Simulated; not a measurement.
# AuAgCs2S6, PBE with spin-orbit coupling: a self-consistent calculation at fixed positions

Program: an electronic-structure code (development build), plane waves with its own PAW datasets. The cell is a known structure type with other elements put in, then strained and with its atoms displaced. It was generated, and needn't be a real material.

## Input

Lengths are in Å, energies in eV and positions fractional. Keys for the starting density, mixing and convergence are left out.

```yaml
crystal:
  lattice:
    - [-0.001002, 5.005626, 5.002574]
    - [5.005178, -0.000836, 5.002408]
    - [5.004526, 5.004808, -0.000183]
  atoms:
    - { symbol: Au, position: [0.974928, 0.027822, 0.985726] }
    - { symbol: Ag, position: [0.461311, 0.522859, 0.522288] }
    - { symbol: Cs, position: [0.732885, 0.770205, 0.756321] }
    - { symbol: Cs, position: [0.219518, 0.250534, 0.290053] }
    - { symbol: S, position: [0.714268, 0.743113, 0.279934] }
    - { symbol: S, position: [0.233893, 0.262406, 0.740538] }
    - { symbol: S, position: [0.248308, 0.725357, 0.765071] }
    - { symbol: S, position: [0.731559, 0.262095, 0.267446] }
    - { symbol: S, position: [0.74187, 0.270053, 0.723914] }
    - { symbol: S, position: [0.271575, 0.736428, 0.220359] }
kpoints:
  mp_grid: { grid: [3, 3, 3], shift: [0.0, 0.0, 0.0] }
magnetization:
  noncollinear: true
  spin_orbit: true
scf:
  occupations: { method: fermi_dirac }
hamiltonian:
  pseudopotentials: { kind: paw_fr }
  xc: pbe
basis:
  ecutwfc: 420
```

## Result

- Free energy: -37540.7673 eV per cell, -3754.0767 eV per atom (its zero depends on the PAW datasets)
- Energy extrapolated to zero smearing: -37540.5672 eV per cell
- Valence electrons: 92
- k-points at the start of the run: 14
- Spin: spinor wavefunctions, with every site's spin moment under 0.01 μB

Electrons near each atom are the smooth valence density's integral over a sphere (radii in Å: Au 1.40, Ag 1.40, Cs 1.40, S 1.32). The spheres may overlap, only waves up to 11 Å⁻¹ are summed, and the values aren't ionic charges.

| Atom | Electrons |
|---|---|
| Au 1 | 17.72 |
| Ag 2 | 18.38 |
| Cs 3 | 6.72 |
| Cs 4 | 6.72 |
| S 5 | 5.10 |
| S 6 | 5.15 |
| S 7 | 5.22 |
| S 8 | 5.05 |
| S 9 | 5.16 |
| S 10 | 5.05 |

Long-wave Fourier components of the smooth valence density, as its integral over the cell times exp(-iG·r), in electrons:

| h k l | d, Å | Re | Im |
|---|---|---|---|
| 1 0 0 | 5.779 | -1.49 | -1.47 |
| 0 1 0 | 5.779 | -2.32 | -0.52 |
| 0 0 1 | 5.778 | -2.73 | 4.11 |
| 1 1 1 | 5.778 | -0.75 | 1.88 |
| 1 0 1 | 5.006 | 28.3 | 4.76 |
| 0 1 1 | 5.005 | 28.2 | -2.17 |
| 1 1 0 | 5.003 | 28.8 | -0.60 |
| 1 -1 0 | 3.540 | 26.5 | 12.4 |
| 1 1 2 | 3.539 | 28.0 | -3.10 |
| 1 0 -1 | 3.538 | 27.0 | 4.43 |
| 0 1 -1 | 3.538 | 27.9 | -0.98 |
| 2 1 1 | 3.538 | 27.9 | 4.85 |
| 1 2 1 | 3.538 | 28.0 | -5.00 |
| 2 0 1 | 3.019 | -0.53 | 0.40 |

This state isn't known to be the ground state.
